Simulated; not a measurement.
# LaPb3, r2SCAN: a self-consistent calculation at fixed positions

Program: an electronic-structure code (development build), plane waves with its own PAW datasets. The cell matches entry 1538830 of the Crystallography Open Database, at 1.044 times its volume per atom.

## Input

Lengths are in Å, energies in eV and positions fractional. Keys for the starting density, mixing and convergence are left out.

```yaml
crystal:
  lattice:
    - [4.97750699, 0.0, 0.0]
    - [0.0, 4.97750699, 0.0]
    - [0.0, 0.0, 4.97750699]
  atoms:
    - { symbol: La, position: [0.0, 0.0, 0.0] }
    - { symbol: Pb, position: [0.0, 0.5, 0.5] }
    - { symbol: Pb, position: [0.5, 0.0, 0.5] }
    - { symbol: Pb, position: [0.5, 0.5, 0.0] }
kpoints:
  mp_grid: { grid: [4, 4, 4], shift: [0.0, 0.0, 0.0] }
magnetization:
  spin_polarized: false
scf:
  occupations: { method: gaussian, width: 0.2606 }
  lower_state_search: "off"
hamiltonian:
  pseudopotentials: { kind: paw }
  xc: r2scan
basis:
  ecutwfc: 500
```

## Result

- Free energy: -42029.3724 eV per cell, -10507.3431 eV per atom (its zero depends on the PAW datasets)
- Energy extrapolated to zero smearing: -42029.3212 eV per cell
- Valence electrons: 53
- k-points at the start of the run: 10
- Spin: not polarised

Electrons near each atom are the smooth valence density's integral over a sphere (radii in Å: La 1.40, Pb 1.40). The spheres may overlap, only waves up to 11 Å⁻¹ are summed, and the values aren't ionic charges.

| Atom | Electrons |
|---|---|
| La 1 | 8.16 |
| Pb 2 | 12.05 |
| Pb 3 | 12.05 |
| Pb 4 | 12.05 |

Long-wave Fourier components of the smooth valence density, as its integral over the cell times exp(-iG·r), in electrons:

| h k l | d, Å | Re | Im |
|---|---|---|---|
| 0 0 1 | 4.978 | -3.64 | 0.00 |
| 0 1 0 | 4.978 | -3.64 | 0.00 |
| 1 0 0 | 4.978 | -3.64 | 0.00 |
| 0 1 1 | 3.520 | -3.76 | 0.00 |
| 0 1 -1 | 3.520 | -3.76 | 0.00 |
| 1 0 1 | 3.520 | -3.76 | 0.00 |
| 1 0 -1 | 3.520 | -3.76 | 0.00 |
| 1 1 0 | 3.520 | -3.76 | 0.00 |
| 1 -1 0 | 3.520 | -3.76 | 0.00 |
| 1 1 1 | 2.874 | 25.0 | 0.00 |
| 1 1 -1 | 2.874 | 25.0 | 0.00 |
| 1 -1 1 | 2.874 | 25.0 | 0.00 |
| 1 -1 -1 | 2.874 | 25.0 | 0.00 |
| 0 0 2 | 2.489 | 20.6 | 0.00 |

This state isn't known to be the ground state.
